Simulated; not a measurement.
# Mo2Sb2, r2SCAN: a self-consistent calculation at fixed positions

Program: an electronic-structure code (development build), plane waves with its own PAW datasets. The cell is a known structure type with other elements put in, at an estimated volume. It was generated, and needn't be a real material.

## Input

Lengths are in Å, energies in eV and positions fractional. Keys for the starting density, mixing and convergence are left out.

```yaml
crystal:
  lattice:
    - [5.64763373, 2.82381687, 2.82381687]
    - [2.82381687, 5.64763373, 2.82381687]
    - [2.82381687, 2.82381687, 5.64763373]
  atoms:
    - { symbol: Mo, position: [0.0, 0.0, 0.0], spin: 3.0 }
    - { symbol: Mo, position: [0.5, 0.5, 0.5], spin: 3.0 }
    - { symbol: Sb, position: [0.25, 0.25, 0.25] }
    - { symbol: Sb, position: [0.75, 0.75, 0.75] }
kpoints:
  mp_grid: { grid: [5, 5, 5], shift: [0.0, 0.0, 0.0] }
magnetization:
  spin_polarized: true
scf:
  occupations: { method: fermi_dirac }
hamiltonian:
  pseudopotentials: { kind: paw }
  xc: r2scan
basis:
  ecutwfc: 500
```

## Result

- Free energy: -22931.0302 eV per cell, -5732.7575 eV per atom (its zero depends on the PAW datasets)
- Energy extrapolated to zero smearing: -22930.9987 eV per cell
- Valence electrons: 58
- k-points at the start of the run: 19
- Spin: collinear
- Total spin moment of the cell: about 5.5 μB

Electrons near each atom are the smooth valence density's integral over a sphere (radii in Å: Mo 1.40, Sb 1.40). The spheres may overlap, only waves up to 11 Å⁻¹ are summed, and the values aren't ionic charges. The spin moments are the program's own, from other spheres that don't overlap.

| Atom | Electrons | Spin moment, μB |
|---|---|---|
| Mo 1 | 12.50 | 2.35 |
| Mo 2 | 12.50 | 2.35 |
| Sb 3 | 13.33 | -0.09 |
| Sb 4 | 13.33 | -0.09 |

Long-wave Fourier components of the smooth valence density, as its integral over the cell times exp(-iG·r), in electrons:

| h k l | d, Å | Re | Im |
|---|---|---|---|
| 2 2 2 | 3.261 | -2.27 | 0.00 |
| 1 1 0 | 3.261 | -2.27 | 0.00 |
| 0 1 1 | 3.261 | -2.27 | 0.00 |
| 1 0 1 | 3.261 | -2.27 | 0.00 |
| 1 1 2 | 2.824 | 31.3 | 0.00 |
| 1 2 1 | 2.824 | 31.3 | 0.00 |
| 2 1 1 | 2.824 | 31.3 | 0.00 |
| 2 3 3 | 1.997 | 20.4 | 0.00 |
| 3 2 3 | 1.997 | 20.4 | 0.00 |
| 3 3 2 | 1.997 | 20.4 | 0.00 |
| 0 1 -1 | 1.997 | 20.4 | 0.00 |
| 1 0 -1 | 1.997 | 20.4 | 0.00 |
| 1 -1 0 | 1.997 | 20.4 | 0.00 |
| 3 4 3 | 1.703 | -3.13 | 0.00 |

This state isn't known to be the ground state.
